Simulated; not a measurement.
# SrHGeGa, r2SCAN with spin-orbit coupling: a self-consistent calculation at fixed positions

Program: an electronic-structure code (development build), plane waves with its own PAW datasets. The cell matches entry 4124013 of the Crystallography Open Database, at 1.000 times its volume per atom.

## Input

Lengths are in Å, energies in eV and positions fractional. Keys for the starting density, mixing and convergence are left out.

```yaml
crystal:
  lattice:
    - [4.222131, 0.0, 0.0]
    - [-2.111065, 3.656477, 0.0]
    - [0.0, 0.0, 4.969136]
  atoms:
    - { symbol: Sr, position: [0.0, 0.0, 0.0] }
    - { symbol: H, position: [0.6667, 0.3333, 0.9056] }
    - { symbol: Ge, position: [0.3333, 0.6667, 0.4402] }
    - { symbol: Ga, position: [0.6667, 0.3333, 0.5585] }
kpoints:
  mp_grid: { grid: [5, 5, 4], shift: [0.0, 0.0, 0.0] }
magnetization:
  noncollinear: true
  spin_orbit: true
scf:
  occupations: { method: fermi_dirac }
hamiltonian:
  pseudopotentials: { kind: paw_fr }
  xc: r2scan
basis:
  ecutwfc: 500
```

## Result

- Free energy: -11656.9951 eV per cell, -2914.2488 eV per atom (its zero depends on the PAW datasets)
- Energy extrapolated to zero smearing: -11656.9946 eV per cell
- Valence electrons: 38
- k-points at the start of the run: 33
- Spin: spinor wavefunctions, with every site's spin moment under 0.01 μB

Electrons near each atom are the smooth valence density's integral over a sphere (radii in Å: Sr 1.40, H 0.66, Ge 1.40, Ga 1.40). The spheres may overlap, only waves up to 11 Å⁻¹ are summed, and the values aren't ionic charges.

| Atom | Electrons |
|---|---|
| Sr 1 | 8.01 |
| H 2 | 0.70 |
| Ge 3 | 13.12 |
| Ga 4 | 12.26 |

Long-wave Fourier components of the smooth valence density, as its integral over the cell times exp(-iG·r), in electrons:

| h k l | d, Å | Re | Im |
|---|---|---|---|
| 0 0 1 | 4.969 | -13.7 | 0.06 |
| 1 0 0 | 3.656 | -5.21 | -0.01 |
| 0 1 0 | 3.656 | -5.21 | 0.01 |
| 1 -1 0 | 3.656 | -5.22 | 0.01 |
| 0 1 1 | 2.945 | 19.1 | -1.02 |
| 0 1 -1 | 2.945 | 6.63 | -0.94 |
| 1 0 1 | 2.945 | 6.63 | 0.94 |
| 1 0 -1 | 2.945 | 19.1 | 1.02 |
| 1 -1 1 | 2.945 | 19.1 | -1.02 |
| 1 -1 -1 | 2.945 | 6.64 | -0.94 |
| 0 0 2 | 2.485 | 16.1 | 0.96 |
| 1 1 0 | 2.111 | 17.9 | 0.00 |
| 2 -1 0 | 2.111 | 17.9 | 0.00 |
| 1 -2 0 | 2.111 | 17.9 | 0.00 |

This state isn't known to be the ground state.
